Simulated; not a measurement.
# Sc2F6, LDA: a self-consistent calculation at fixed positions

Program: an electronic-structure code (development build), plane waves with its own PAW datasets. The cell matches entry 1529437 of the Crystallography Open Database, at 0.994 times its volume per atom.

## Input

Lengths are in Å, energies in eV and positions fractional. Keys for the starting density, mixing and convergence are left out.

```yaml
crystal:
  lattice:
    - [2.649068, 4.588315, 0.0]
    - [-2.649068, 4.588315, 0.0]
    - [0.0, -3.058877, 4.680658]
  atoms:
    - { symbol: Sc, position: [0.0, 0.0, 0.0] }
    - { symbol: Sc, position: [0.5, 0.5, 0.5] }
    - { symbol: F, position: [0.85125, 0.25, 0.75] }
    - { symbol: F, position: [0.64875, 0.85125, 0.75] }
    - { symbol: F, position: [0.25, 0.64875, 0.75] }
    - { symbol: F, position: [0.14875, 0.75, 0.25] }
    - { symbol: F, position: [0.35125, 0.14875, 0.25] }
    - { symbol: F, position: [0.75, 0.35125, 0.25] }
kpoints:
  mp_grid: { grid: [4, 4, 4], shift: [0.0, 0.0, 0.0] }
magnetization:
  spin_polarized: false
scf:
  occupations: { method: fermi_dirac }
  lower_state_search: "off"
hamiltonian:
  pseudopotentials: { kind: paw }
  xc: lda
basis:
  ecutwfc: 420
```

## Result

- Free energy: -8955.5918 eV per cell, -1119.4490 eV per atom (its zero depends on the PAW datasets)
- Energy extrapolated to zero smearing: -8955.5918 eV per cell
- Valence electrons: 64
- k-points at the start of the run: 13
- Spin: not polarised

Electrons near each atom are the smooth valence density's integral over a sphere (radii in Å: Sc 1.40, F 0.96). The spheres may overlap, only waves up to 11 Å⁻¹ are summed, and the values aren't ionic charges.

| Atom | Electrons |
|---|---|
| Sc 1 | 10.28 |
| Sc 2 | 10.28 |
| F 3 | 6.73 |
| F 4 | 6.73 |
| F 5 | 6.73 |
| F 6 | 6.73 |
| F 7 | 6.73 |
| F 8 | 6.73 |

Long-wave Fourier components of the smooth valence density, as its integral over the cell times exp(-iG·r), in electrons:

| h k l | d, Å | Re | Im |
|---|---|---|---|
| 0 1 -1 | 3.841 | 22.1 | 0.00 |
| 1 0 -1 | 3.841 | 22.1 | 0.00 |
| 1 1 0 | 3.841 | 22.1 | 0.00 |
| 0 1 1 | 2.788 | 5.31 | 0.00 |
| 1 0 1 | 2.788 | 5.31 | 0.00 |
| 1 1 -2 | 2.788 | 5.31 | 0.00 |
| 1 2 -1 | 2.649 | -2.13 | 0.00 |
| 1 -1 0 | 2.649 | -2.13 | 0.00 |
| 2 1 -1 | 2.649 | -2.13 | 0.00 |
| 0 0 2 | 2.340 | -17.9 | 0.00 |
| 1 2 0 | 2.305 | -19.6 | 0.00 |
| 1 2 -2 | 2.305 | 19.6 | 0.00 |
| 1 -1 1 | 2.305 | -19.6 | 0.00 |
| 1 -1 -1 | 2.305 | 19.6 | 0.00 |

This state isn't known to be the ground state.
